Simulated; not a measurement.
# Pr2Ni4In2Te2Pb2, a composed functional: a self-consistent calculation at fixed positions

Program: an electronic-structure code (development build), plane waves with its own PAW datasets. The cell is a stack of two films. It was generated, and needn't be a real material.

## Input

Lengths are in Å, energies in eV and positions fractional. Keys for the starting density, mixing and convergence are left out.

```yaml
crystal:
  lattice:
    - [4.638357, 0.026969, -0.016225]
    - [-2.295823, 4.006818, -0.016368]
    - [-0.055794, -0.097203, 16.172257]
  atoms:
    - { symbol: Pr, position: [0.91605, 0.169292, 0.094587] }
    - { symbol: Pr, position: [0.577964, 0.497745, 0.332782] }
    - { symbol: Ni, position: [0.226197, 0.817446, 0.031086] }
    - { symbol: Ni, position: [0.927942, 0.182243, 0.275878] }
    - { symbol: Ni, position: [0.592844, 0.505958, 0.153536] }
    - { symbol: Ni, position: [0.221897, 0.815792, 0.388379] }
    - { symbol: In, position: [0.25359, 0.836562, 0.207816] }
    - { symbol: In, position: [0.903438, 0.165513, 0.455563] }
    - { symbol: Te, position: [0.980292, 0.531646, 0.572566] }
    - { symbol: Te, position: [0.651274, 0.859395, 0.807785] }
    - { symbol: Pb, position: [0.302622, 0.17729, 0.694189] }
    - { symbol: Pb, position: [0.98039, 0.516645, 0.922165] }
kpoints:
  mp_grid: { grid: [5, 5, 2], shift: [0.5, 0.0, 0.5] }
magnetization:
  spin_polarized: false
scf:
  occupations: { method: fermi_dirac }
  lower_state_search: "off"
hamiltonian:
  pseudopotentials: { kind: paw }
  xc: { exchange: { rpw86: 0.42, b88: 0.58 }, correlation: lda }
basis:
  ecutwfc: 420
```

## Result

- Free energy: -87273.4727 eV per cell, -7272.7894 eV per atom (its zero depends on the PAW datasets)
- Energy extrapolated to zero smearing: -87273.0500 eV per cell
- Valence electrons: 184
- k-points at the start of the run: 25
- Spin: not polarised

Electrons near each atom are the smooth valence density's integral over a sphere (radii in Å: Pr 1.40, Ni 1.38, In 1.40, Te 1.40, Pb 1.40). The spheres may overlap, only waves up to 11 Å⁻¹ are summed, and the values aren't ionic charges.

| Atom | Electrons |
|---|---|
| Pr 1 | 10.57 |
| Pr 2 | 10.59 |
| Ni 3 | 17.87 |
| Ni 4 | 17.56 |
| Ni 5 | 17.53 |
| Ni 6 | 17.52 |
| In 7 | 11.61 |
| In 8 | 11.66 |
| Te 9 | 14.27 |
| Te 10 | 14.14 |
| Pb 11 | 11.91 |
| Pb 12 | 12.21 |

Long-wave Fourier components of the smooth valence density, as its integral over the cell times exp(-iG·r), in electrons:

| h k l | d, Å | Re | Im |
|---|---|---|---|
| 0 0 1 | 16.171 | 5.27 | -40.1 |
| 0 0 2 | 8.085 | -9.86 | -0.21 |
| 0 0 3 | 5.390 | 3.01 | -10.0 |
| 0 0 4 | 4.043 | -7.44 | -5.38 |
| 1 0 0 | 4.038 | 24.5 | -8.40 |
| 0 1 0 | 4.020 | -0.34 | 11.4 |
| 1 -1 0 | 3.998 | -25.6 | -2.14 |
| 1 0 -1 | 3.929 | -8.13 | 5.13 |
| 0 1 -1 | 3.912 | 0.19 | 13.5 |
| 1 0 1 | 3.906 | -13.9 | -4.28 |
| 0 1 1 | 3.890 | -3.41 | 15.7 |
| 1 -1 1 | 3.881 | -0.70 | -0.46 |
| 1 -1 -1 | 3.881 | 1.12 | -5.35 |
| 1 0 -2 | 3.630 | 27.8 | -19.2 |

This state isn't known to be the ground state.
